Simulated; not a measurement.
# Ta4Te4Se4Ga, PBE: a self-consistent calculation at fixed positions

Program: an electronic-structure code (development build), plane waves with its own PAW datasets. The cell is disordered. It was generated, and needn't be a real material.

## Input

Lengths are in Å, energies in eV and positions fractional. Keys for the starting density, mixing and convergence are left out.

```yaml
crystal:
  lattice:
    - [6.346845, 1.106437, 0.622978]
    - [-0.774473, 6.882572, -0.563866]
    - [-0.311525, 0.063149, 7.684177]
  atoms:
    - { symbol: Ta, position: [0.469431, 0.246416, 0.359495] }
    - { symbol: Ta, position: [0.319785, 0.721111, 0.439005] }
    - { symbol: Ta, position: [0.786024, 0.717832, 0.712287] }
    - { symbol: Ta, position: [0.873441, 0.200234, 0.645716] }
    - { symbol: Te, position: [0.221516, 0.165594, 0.02304] }
    - { symbol: Te, position: [0.675635, 0.077681, 0.999417] }
    - { symbol: Te, position: [0.278454, 0.416083, 0.722726] }
    - { symbol: Te, position: [0.96334, 0.96888, 0.279085] }
    - { symbol: Se, position: [0.983344, 0.509902, 0.00152] }
    - { symbol: Se, position: [0.448054, 0.035165, 0.696817] }
    - { symbol: Se, position: [0.659011, 0.722896, 0.154018] }
    - { symbol: Se, position: [0.022199, 0.41511, 0.335411] }
    - { symbol: Ga, position: [0.288903, 0.773664, 0.911233] }
kpoints:
  mp_grid: { grid: [3, 3, 3], shift: [0.0, 0.0, 0.5] }
magnetization:
  spin_polarized: false
scf:
  occupations: { method: fermi_dirac }
  lower_state_search: "off"
hamiltonian:
  pseudopotentials: { kind: paw }
  xc: pbe
basis:
  ecutwfc: 420
```

## Result

- Free energy: -93295.1307 eV per cell, -7176.5485 eV per atom (its zero depends on the PAW datasets)
- Energy extrapolated to zero smearing: -93294.9014 eV per cell
- Valence electrons: 193
- k-points at the start of the run: 14
- Spin: not polarised

Electrons near each atom are the smooth valence density's integral over a sphere (radii in Å: Ta 1.40, Te 1.40, Se 1.40, Ga 1.40). The spheres may overlap, only waves up to 11 Å⁻¹ are summed, and the values aren't ionic charges.

| Atom | Electrons |
|---|---|
| Ta 1 | 10.67 |
| Ta 2 | 10.64 |
| Ta 3 | 10.61 |
| Ta 4 | 10.66 |
| Te 5 | 14.12 |
| Te 6 | 14.09 |
| Te 7 | 14.09 |
| Te 8 | 14.01 |
| Se 9 | 14.97 |
| Se 10 | 15.01 |
| Se 11 | 14.86 |
| Se 12 | 14.85 |
| Ga 13 | 11.81 |

Long-wave Fourier components of the smooth valence density, as its integral over the cell times exp(-iG·r), in electrons:

| h k l | d, Å | Re | Im |
|---|---|---|---|
| 0 0 1 | 7.658 | 17.2 | 0.32 |
| 0 1 0 | 6.922 | 7.01 | -6.62 |
| 1 0 0 | 6.452 | 6.39 | -9.70 |
| 0 1 -1 | 5.329 | 2.26 | 4.45 |
| 1 0 1 | 5.091 | 15.9 | -13.0 |
| 0 1 1 | 4.961 | 9.06 | 9.23 |
| 1 1 0 | 4.858 | -35.0 | 3.87 |
| 1 0 -1 | 4.791 | -7.30 | 22.1 |
| 1 -1 0 | 4.592 | -13.4 | 18.7 |
| 1 1 -1 | 4.109 | -12.1 | 0.32 |
| 1 -1 1 | 4.107 | -1.55 | -18.7 |
| 1 1 1 | 4.095 | -25.4 | -11.3 |
| 0 0 2 | 3.829 | -7.18 | -0.25 |
| 1 -1 -1 | 3.788 | -2.84 | 13.9 |

This state isn't known to be the ground state.
